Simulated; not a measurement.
# NbO6BaTb, a composed functional: a self-consistent calculation at fixed positions

Program: an electronic-structure code (development build), plane waves with its own PAW datasets. The cell is a crystal's, with a point defect. It was generated, and needn't be a real material.

## Input

Lengths are in Å, energies in eV and positions fractional. Keys for the starting density, mixing and convergence are left out.

```yaml
crystal:
  lattice:
    - [0.044879, 5.713694, 0.019411]
    - [6.066083, 0.044879, -0.028894]
    - [3.075958, 2.865531, -4.251473]
  atoms:
    - { symbol: Nb, position: [0.508866, 0.501545, 0.979396] }
    - { symbol: O, position: [0.323311, 0.259787, 0.986871] }
    - { symbol: O, position: [0.246031, 0.702649, 0.981214] }
    - { symbol: O, position: [0.706194, 0.733312, 0.011545] }
    - { symbol: O, position: [0.764816, 0.292094, 0.023363] }
    - { symbol: Ba, position: [0.260745, 0.717248, 0.501866] }
    - { symbol: O, position: [0.273903, 0.292493, 0.48095] }
    - { symbol: O, position: [0.720866, 0.746007, 0.510099] }
    - { symbol: Tb, position: [0.987249, 0.023468, 0.965545] }
kpoints:
  mp_grid: { grid: [4, 4, 4], shift: [0.0, 0.5, 0.0] }
magnetization:
  spin_polarized: false
scf:
  occupations: { method: fermi_dirac }
  lower_state_search: "off"
hamiltonian:
  pseudopotentials: { kind: paw }
  xc: { exchange: { slater: 0.85, b88: 0.15 }, correlation: pbe }
total_charge: 2
basis:
  ecutwfc: 420
```

## Result

- Free energy: -23199.3518 eV per cell, -2577.7058 eV per atom (its zero depends on the PAW datasets)
- Energy extrapolated to zero smearing: -23198.9634 eV per cell
- Valence electrons: 76
- k-points at the start of the run: 32
- Spin: not polarised

Electrons near each atom are the smooth valence density's integral over a sphere (radii in Å: Nb 1.40, O 0.95, Ba 1.40, Tb 1.40). The spheres may overlap, only waves up to 11 Å⁻¹ are summed, and the values aren't ionic charges.

| Atom | Electrons |
|---|---|
| Nb 1 | 12.37 |
| O 2 | 5.55 |
| O 3 | 5.43 |
| O 4 | 5.47 |
| O 5 | 5.51 |
| Ba 6 | 7.28 |
| O 7 | 5.43 |
| O 8 | 5.43 |
| Tb 9 | 16.89 |

Long-wave Fourier components of the smooth valence density, as its integral over the cell times exp(-iG·r), in electrons:

| h k l | d, Å | Re | Im |
|---|---|---|---|
| 0 1 1 | 4.959 | 2.93 | -6.38 |
| 0 1 0 | 4.913 | -1.44 | 4.10 |
| 1 0 0 | 4.755 | 0.03 | -4.03 |
| 1 0 1 | 4.726 | 5.16 | 9.84 |
| 0 0 1 | 4.247 | 27.2 | 3.86 |
| 1 1 1 | 4.191 | 26.7 | 1.53 |
| 1 -1 0 | 4.127 | 26.9 | 5.03 |
| 0 2 1 | 3.033 | 14.2 | -1.15 |
| 1 1 2 | 2.985 | 10.8 | 6.44 |
| 1 1 0 | 2.980 | 13.5 | 0.54 |
| 1 -1 -1 | 2.977 | 12.5 | -3.53 |
| 1 -1 1 | 2.943 | 11.3 | 2.73 |
| 2 0 1 | 2.857 | 13.1 | 6.21 |
| 0 1 2 | 2.575 | 0.66 | 3.85 |

This state isn't known to be the ground state.
